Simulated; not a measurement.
# Tl2Li2P2Sn2Ti2Co4, r2SCAN: a self-consistent calculation at fixed positions

Program: an electronic-structure code (development build), plane waves with its own PAW datasets. The cell is a stack of two films. It was generated, and needn't be a real material.

## Input

Lengths are in Å, energies in eV and positions fractional. Keys for the starting density, mixing and convergence are left out.

```yaml
crystal:
  lattice:
    - [4.133987, -0.011055, 0.001438]
    - [-0.011055, 4.110819, 0.014466]
    - [0.004592, 0.046201, 13.10115]
  atoms:
    - { symbol: Tl, position: [0.150669, 0.619687, 0.252657] }
    - { symbol: Tl, position: [0.651136, 0.146258, 0.243396] }
    - { symbol: Li, position: [0.654069, 0.609837, 0.074124] }
    - { symbol: Li, position: [0.164342, 0.097512, 0.430629] }
    - { symbol: P, position: [0.661996, 0.629178, 0.371569] }
    - { symbol: P, position: [0.168753, 0.112682, 0.141275] }
    - { symbol: Sn, position: [0.069068, 0.534048, 0.703322] }
    - { symbol: Sn, position: [0.548043, 0.025097, 0.935] }
    - { symbol: Ti, position: [0.557246, 0.006977, 0.703487] }
    - { symbol: Ti, position: [0.046304, 0.519442, 0.928672] }
    - { symbol: Co, position: [0.045221, 0.030007, 0.598063] }
    - { symbol: Co, position: [0.590108, 0.51214, 0.813371] }
    - { symbol: Co, position: [0.553776, 0.538915, 0.594929] }
    - { symbol: Co, position: [0.048343, 0.018108, 0.823272] }
kpoints:
  mp_grid: { grid: [4, 5, 2], shift: [0.5, 0.0, 0.5] }
magnetization:
  spin_polarized: false
scf:
  occupations: { method: fermi_dirac }
  lower_state_search: "off"
hamiltonian:
  pseudopotentials: { kind: paw }
  xc: r2scan
basis:
  ecutwfc: 500
```

## Result

- Free energy: -62451.9449 eV per cell, -4460.8532 eV per atom (its zero depends on the PAW datasets)
- Energy extrapolated to zero smearing: -62451.7828 eV per cell
- Valence electrons: 162
- k-points at the start of the run: 20
- Spin: not polarised

Electrons near each atom are the smooth valence density's integral over a sphere (radii in Å: Tl 1.40, Li 1.40, P 1.39, Sn 1.40, Ti 1.40, Co 1.39). The spheres may overlap, only waves up to 11 Å⁻¹ are summed, and the values aren't ionic charges.

| Atom | Electrons |
|---|---|
| Tl 1 | 11.75 |
| Tl 2 | 11.77 |
| Li 3 | 2.82 |
| Li 4 | 2.60 |
| P 5 | 4.53 |
| P 6 | 4.80 |
| Sn 7 | 12.90 |
| Sn 8 | 12.66 |
| Ti 9 | 11.34 |
| Ti 10 | 11.03 |
| Co 11 | 16.76 |
| Co 12 | 17.16 |
| Co 13 | 16.64 |
| Co 14 | 17.16 |

Long-wave Fourier components of the smooth valence density, as its integral over the cell times exp(-iG·r), in electrons:

| h k l | d, Å | Re | Im |
|---|---|---|---|
| 0 0 1 | 13.101 | 2.03 | 49.4 |
| 0 0 2 | 6.551 | -33.6 | -1.75 |
| 0 0 3 | 4.367 | -1.30 | 37.5 |
| 1 0 0 | 4.134 | 1.28 | 3.46 |
| 0 1 0 | 4.111 | -0.36 | 0.86 |
| 1 0 1 | 3.943 | -3.32 | 3.85 |
| 1 0 -1 | 3.942 | 2.15 | -0.52 |
| 0 1 1 | 3.930 | 0.05 | -2.64 |
| 0 1 -1 | 3.914 | 4.59 | -2.55 |
| 1 0 2 | 3.497 | -5.24 | 0.09 |
| 1 0 -2 | 3.495 | 0.63 | -1.54 |
| 0 1 2 | 3.493 | 3.92 | -0.10 |
| 0 1 -2 | 3.471 | 3.55 | 0.10 |
| 0 0 4 | 3.275 | -9.60 | -10.1 |

This state isn't known to be the ground state.
